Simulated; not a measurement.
# Ir2Sb4, PBE: a self-consistent calculation at fixed positions

Program: an electronic-structure code (development build), plane waves with its own PAW datasets. The cell is a known structure type with other elements put in, at an estimated volume. It was generated, and needn't be a real material.

## Input

Lengths are in Å, energies in eV and positions fractional. Keys for the starting density, mixing and convergence are left out.

```yaml
crystal:
  lattice:
    - [6.01485996, 0.0, 0.0]
    - [0.0, 6.77032441, 0.0]
    - [0.0, 0.0, 3.25076379]
  atoms:
    - { symbol: Ir, position: [0.0, 0.0, 0.0], spin: 1, spin_axis: [-0.68126, 0.14039, -0.71845] }
    - { symbol: Ir, position: [0.5, 0.5, 0.5], spin: 1, spin_axis: [-0.0623, -0.55975, -0.82631] }
    - { symbol: Sb, position: [0.1848, 0.3596, 0.0] }
    - { symbol: Sb, position: [0.8152, 0.6404, 0.0] }
    - { symbol: Sb, position: [0.6848, 0.1404, 0.5] }
    - { symbol: Sb, position: [0.3152, 0.8596, 0.5] }
kpoints:
  mp_grid: { grid: [3, 3, 6], shift: [0.5, 0.0, 0.0] }
magnetization:
  noncollinear: true
  spin_orbit: false
scf:
  occupations: { method: fermi_dirac }
hamiltonian:
  pseudopotentials: { kind: paw }
  xc: pbe
basis:
  ecutwfc: 420
```

## Result

- Free energy: -49809.8140 eV per cell, -8301.6357 eV per atom (its zero depends on the PAW datasets)
- Energy extrapolated to zero smearing: -49809.7766 eV per cell
- Valence electrons: 94
- k-points at the start of the run: 16
- Spin: spinor wavefunctions, with every site's spin moment under 0.01 μB

Electrons near each atom are the smooth valence density's integral over a sphere (radii in Å: Ir 1.40, Sb 1.40). The spheres may overlap, only waves up to 11 Å⁻¹ are summed, and the values aren't ionic charges.

| Atom | Electrons |
|---|---|
| Ir 1 | 16.10 |
| Ir 2 | 16.10 |
| Sb 3 | 13.20 |
| Sb 4 | 13.20 |
| Sb 5 | 13.20 |
| Sb 6 | 13.20 |

Long-wave Fourier components of the smooth valence density, as the integral over the cell of the density times exp(-iG·r), in electrons:

| h k l | d, Å | Re | Im |
|---|---|---|---|
| 1 1 0 | 4.497 | 15.0 | 0.00 |
| 1 -1 0 | 4.497 | 15.0 | 0.00 |
| 0 2 0 | 3.385 | 14.8 | 0.00 |
| 2 0 0 | 3.007 | -4.15 | 0.00 |
| 1 2 0 | 2.950 | 31.3 | 0.00 |
| 1 -2 0 | 2.950 | -31.3 | 0.00 |
| 0 1 1 | 2.930 | -2.65 | 0.00 |
| 0 1 -1 | 2.930 | -2.65 | 0.00 |
| 1 0 1 | 2.860 | 32.6 | 0.00 |
| 1 0 -1 | 2.860 | 32.6 | 0.00 |
| 2 1 0 | 2.748 | -18.5 | 0.00 |
| 2 -1 0 | 2.748 | 18.5 | 0.00 |
| 1 1 1 | 2.634 | -22.3 | 0.00 |
| 1 1 -1 | 2.634 | -22.3 | 0.00 |

This state isn't known to be the ground state.
